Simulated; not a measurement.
# S12Na18Au6, r2SCAN: a self-consistent calculation at fixed positions

Program: an electronic-structure code (development build), plane waves with its own PAW datasets. The cell is a slab in vacuum. It was generated, and needn't be a real material.

## Input

Lengths are in Å, energies in eV and positions fractional. Keys for the starting density, mixing and convergence are left out.

```yaml
crystal:
  lattice:
    - [7.030306, 0.0, 0.0]
    - [2.993188, -6.584481, 0.0]
    - [0.0, 0.0, 27.909107]
  atoms:
    - { symbol: S, position: [0.397152, 0.360562, 0.159165] }
    - { symbol: S, position: [0.672587, 0.633898, 0.384159] }
    - { symbol: S, position: [0.038432, 0.924285, 0.591711] }
    - { symbol: S, position: [0.648123, 0.653089, 0.215504] }
    - { symbol: S, position: [0.994894, 0.94815, 0.41658] }
    - { symbol: S, position: [0.34575, 0.209896, 0.647879] }
    - { symbol: S, position: [0.035957, 0.017329, 0.091652] }
    - { symbol: S, position: [0.363329, 0.243512, 0.324216] }
    - { symbol: S, position: [0.648066, 0.54592, 0.533229] }
    - { symbol: S, position: [0.679268, 0.726821, 0.037334] }
    - { symbol: S, position: [0.023343, 0.007588, 0.266532] }
    - { symbol: S, position: [0.411969, 0.310195, 0.483141] }
    - { symbol: Na, position: [0.807134, 0.189535, 0.185299] }
    - { symbol: Na, position: [0.125001, 0.51736, 0.402872] }
    - { symbol: Na, position: [0.432908, 0.794624, 0.622325] }
    - { symbol: Na, position: [0.956211, 0.294828, 0.017632] }
    - { symbol: Na, position: [0.355022, 0.575263, 0.237555] }
    - { symbol: Na, position: [0.631186, 0.853635, 0.464328] }
    - { symbol: Na, position: [0.426676, 0.648826, 0.122977] }
    - { symbol: Na, position: [0.7512, 0.975472, 0.345366] }
    - { symbol: Na, position: [0.079946, 0.234986, 0.556709] }
    - { symbol: Na, position: [0.578801, 0.113838, 0.067909] }
    - { symbol: Na, position: [0.921309, 0.424885, 0.302691] }
    - { symbol: Na, position: [0.175949, 0.759907, 0.49969] }
    - { symbol: Na, position: [0.025191, 0.810491, 0.008725] }
    - { symbol: Na, position: [0.340655, 0.072533, 0.234387] }
    - { symbol: Na, position: [0.672791, 0.350177, 0.446761] }
    - { symbol: Na, position: [0.939158, 0.667835, 0.130194] }
    - { symbol: Na, position: [0.286274, 0.971208, 0.354634] }
    - { symbol: Na, position: [0.609187, 0.213071, 0.569543] }
    - { symbol: Au, position: [0.224583, 0.114678, 0.132977] }
    - { symbol: Au, position: [0.505828, 0.495353, 0.353188] }
    - { symbol: Au, position: [0.869737, 0.716741, 0.558058] }
    - { symbol: Au, position: [0.52072, 0.547247, 0.024594] }
    - { symbol: Au, position: [0.884761, 0.844026, 0.237248] }
    - { symbol: Au, position: [0.182465, 0.100686, 0.463046] }
kpoints:
  mp_grid: { grid: [3, 3, 1], shift: [0.5, 0.0, 0.0] }
magnetization:
  spin_polarized: false
scf:
  occupations: { method: fermi_dirac }
  lower_state_search: "off"
hamiltonian:
  pseudopotentials: { kind: paw }
  xc: r2scan
basis:
  ecutwfc: 500
```

## Result

- Free energy: -116669.5429 eV per cell, -3240.8206 eV per atom (its zero depends on the PAW datasets)
- Energy extrapolated to zero smearing: -116669.3308 eV per cell
- Valence electrons: 348
- k-points at the start of the run: 5
- Spin: not polarised

Electrons near each atom are the smooth valence density's integral over a sphere (radii in Å: S 1.32, Na 1.40, Au 1.40). The spheres may overlap, only waves up to 11 Å⁻¹ are summed, and the values aren't ionic charges.

| Atom | Electrons |
|---|---|
| S 1 | 5.31 |
| S 2 | 5.82 |
| S 3 | 5.25 |
| S 4 | 5.26 |
| S 5 | 5.35 |
| S 6 | 5.00 |
| S 7 | 5.65 |
| S 8 | 5.35 |
| S 9 | 5.27 |
| S 10 | 5.66 |
| S 11 | 5.88 |
| S 12 | 5.28 |
| Na 13 | 8.32 |
| Na 14 | 8.24 |
| Na 15 | 8.19 |
| Na 16 | 8.21 |
| Na 17 | 8.38 |
| Na 18 | 8.28 |
| Na 19 | 8.39 |
| Na 20 | 8.32 |
| Na 21 | 8.31 |
| Na 22 | 8.23 |
| Na 23 | 8.22 |
| Na 24 | 8.36 |
| Na 25 | 8.19 |
| Na 26 | 8.30 |
| Na 27 | 8.58 |
| Na 28 | 8.16 |
| Na 29 | 8.41 |
| Na 30 | 8.27 |
| Au 31 | 18.06 |
| Au 32 | 18.19 |
| Au 33 | 17.83 |
| Au 34 | 18.09 |
| Au 35 | 18.22 |
| Au 36 | 17.83 |

Long-wave Fourier components of the smooth valence density, as its integral over the cell times exp(-iG·r), in electrons:

| h k l | d, Å | Re | Im |
|---|---|---|---|
| 0 0 1 | 27.909 | -58.8 | -137 |
| 0 0 2 | 13.955 | 54.9 | -42.7 |
| 0 0 3 | 9.303 | -7.66 | -7.92 |
| 0 0 4 | 6.977 | 8.87 | -31.5 |
| 0 1 0 | 6.585 | 10.5 | 13.1 |
| 0 1 1 | 6.409 | -10.0 | -4.17 |
| 0 1 -1 | 6.409 | -9.20 | 4.38 |
| 1 0 0 | 6.400 | -4.30 | -4.63 |
| 1 0 1 | 6.238 | -9.30 | 5.85 |
| 1 0 -1 | 6.238 | -2.49 | 1.82 |
| 1 1 0 | 5.994 | 15.5 | -14.1 |
| 0 1 2 | 5.955 | -4.43 | -15.9 |
| 0 1 -2 | 5.955 | -16.5 | 21.2 |
| 1 1 1 | 5.860 | 15.3 | -15.6 |

This state isn't known to be the ground state.
